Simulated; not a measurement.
# As2Ag2Ca, PBE: a self-consistent calculation at fixed positions

Program: an electronic-structure code (development build), plane waves with its own PAW datasets. The cell is a known structure type with other elements put in, at an estimated volume. It was generated, and needn't be a real material.

## Input

Lengths are in Å, energies in eV and positions fractional. Keys for the starting density, mixing and convergence are left out.

```yaml
crystal:
  lattice:
    - [4.238859, 0.0, 0.0]
    - [-2.119429, 3.670962, 0.0]
    - [0.0, 0.0, 6.935086]
  atoms:
    - { symbol: As, position: [0.3333, 0.6667, 0.2382] }
    - { symbol: As, position: [0.6667, 0.3333, 0.7618] }
    - { symbol: Ag, position: [0.3333, 0.6667, 0.6331] }
    - { symbol: Ag, position: [0.6667, 0.3333, 0.3669] }
    - { symbol: Ca, position: [0.0, 0.0, 0.0] }
kpoints:
  mp_grid: { grid: [5, 5, 3], shift: [0.0, 0.0, 0.5] }
magnetization:
  spin_polarized: false
scf:
  occupations: { method: fermi_dirac, width: 0.1234 }
  lower_state_search: "off"
hamiltonian:
  pseudopotentials: { kind: paw }
  xc: pbe
basis:
  ecutwfc: 420
```

## Result

- Free energy: -26711.8553 eV per cell, -5342.3711 eV per atom (its zero depends on the PAW datasets)
- Energy extrapolated to zero smearing: -26711.7767 eV per cell
- Valence electrons: 78
- k-points at the start of the run: 24
- Spin: not polarised

Electrons near each atom are the smooth valence density's integral over a sphere (radii in Å: As 1.40, Ag 1.40, Ca 1.40). The spheres may overlap, only waves up to 11 Å⁻¹ are summed, and the values aren't ionic charges.

| Atom | Electrons |
|---|---|
| As 1 | 14.12 |
| As 2 | 14.12 |
| Ag 3 | 18.13 |
| Ag 4 | 18.13 |
| Ca 5 | 8.51 |

Long-wave Fourier components of the smooth valence density, as its integral over the cell times exp(-iG·r), in electrons:

| h k l | d, Å | Re | Im |
|---|---|---|---|
| 0 0 1 | 6.935 | -12.7 | 0.00 |
| 0 1 0 | 3.671 | -19.1 | 0.00 |
| 1 0 0 | 3.671 | -19.1 | 0.00 |
| 1 -1 0 | 3.671 | -19.1 | 0.00 |
| 0 0 2 | 3.467 | -18.2 | 0.00 |
| 1 0 1 | 3.244 | 12.9 | 0.00 |
| 1 0 -1 | 3.244 | 15.2 | 0.00 |
| 0 1 1 | 3.244 | 15.2 | 0.00 |
| 0 1 -1 | 3.244 | 12.9 | 0.00 |
| 1 -1 1 | 3.244 | 15.2 | 0.00 |
| 1 -1 -1 | 3.244 | 12.9 | 0.00 |
| 0 1 2 | 2.521 | 35.7 | 0.00 |
| 0 1 -2 | 2.521 | -6.43 | 0.00 |
| 1 0 2 | 2.521 | -6.43 | 0.00 |

This state isn't known to be the ground state.
